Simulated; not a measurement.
# Nd4Cu4, a composed functional: a self-consistent calculation at fixed positions

Program: an electronic-structure code (development build), plane waves with its own PAW datasets. The cell is a known structure type with other elements put in, at an estimated volume. It was generated, and needn't be a real material.

## Input

Lengths are in Å, energies in eV and positions fractional. Keys for the starting density, mixing and convergence are left out.

```yaml
crystal:
  lattice:
    - [5.46665547, 0.0, 0.0]
    - [0.0, 5.46665547, 0.0]
    - [0.0, 0.0, 7.7319061]
  atoms:
    - { symbol: Nd, position: [0.974, 0.033, 0.25] }
    - { symbol: Nd, position: [0.026, 0.967, 0.75] }
    - { symbol: Nd, position: [0.474, 0.467, 0.75] }
    - { symbol: Nd, position: [0.526, 0.533, 0.25] }
    - { symbol: Cu, position: [0.5, 0.0, 0.0] }
    - { symbol: Cu, position: [0.5, 0.0, 0.5] }
    - { symbol: Cu, position: [0.0, 0.5, 0.0] }
    - { symbol: Cu, position: [0.0, 0.5, 0.5] }
  symmetry: { detect: false, time_reversal: true }
kpoints:
  mp_grid: { grid: [4, 4, 3], shift: [0.5, 0.5, 0.0] }
magnetization:
  spin_polarized: true
scf:
  occupations: { method: fermi_dirac }
  lower_state_search: "off"
hamiltonian:
  pseudopotentials: { kind: paw }
  xc:
    exchange: { pbe: { weight: 1.0, kappa: 1.289, mu: 0.1629 } }
    correlation: { lda: 1.0 }
basis:
  ecutwfc: 420
```

## Result

- Free energy: -55910.0699 eV per cell, -6988.7587 eV per atom (its zero depends on the PAW datasets)
- Energy extrapolated to zero smearing: -55909.7045 eV per cell
- Valence electrons: 132
- k-points at the start of the run: 24
- Spin: collinear
- Total spin moment of the cell: about 16.1 μB

Electrons near each atom are the smooth valence density's integral over a sphere (radii in Å: Nd 1.40, Cu 1.40). The spheres may overlap, only waves up to 11 Å⁻¹ are summed, and the values aren't ionic charges. The spin moments are the program's own, from other spheres that don't overlap.

| Atom | Electrons | Spin moment, μB |
|---|---|---|
| Nd 1 | 11.52 | 3.61 |
| Nd 2 | 11.52 | 3.61 |
| Nd 3 | 11.52 | 3.61 |
| Nd 4 | 11.52 | 3.61 |
| Cu 5 | 18.28 | 0.06 |
| Cu 6 | 18.28 | 0.06 |
| Cu 7 | 18.28 | 0.06 |
| Cu 8 | 18.28 | 0.06 |

Long-wave Fourier components of the smooth valence density, as its integral over the cell times exp(-iG·r), in electrons:

| h k l | d, Å | Re | Im |
|---|---|---|---|
| 1 0 1 | 4.464 | 6.23 | 0.00 |
| 1 0 -1 | 4.464 | -6.23 | 0.00 |
| 0 0 2 | 3.866 | 30.2 | 0.00 |
| 1 1 0 | 3.865 | -31.4 | 0.00 |
| 1 -1 0 | 3.865 | -31.4 | 0.00 |
| 1 1 1 | 3.458 | -6.27 | 0.00 |
| 1 1 -1 | 3.458 | 6.27 | 0.00 |
| 1 -1 1 | 3.458 | 6.27 | 0.00 |
| 1 -1 -1 | 3.458 | -6.27 | 0.00 |
| 1 1 2 | 2.733 | -78.5 | 0.00 |
| 1 1 -2 | 2.733 | -78.5 | 0.00 |
| 1 -1 2 | 2.733 | -78.5 | 0.00 |
| 1 -1 -2 | 2.733 | -78.5 | 0.00 |
| 0 2 0 | 2.733 | 77.3 | 0.00 |

This state isn't known to be the ground state. An open f shell has many self-consistent states, and a run often ends in a higher one.
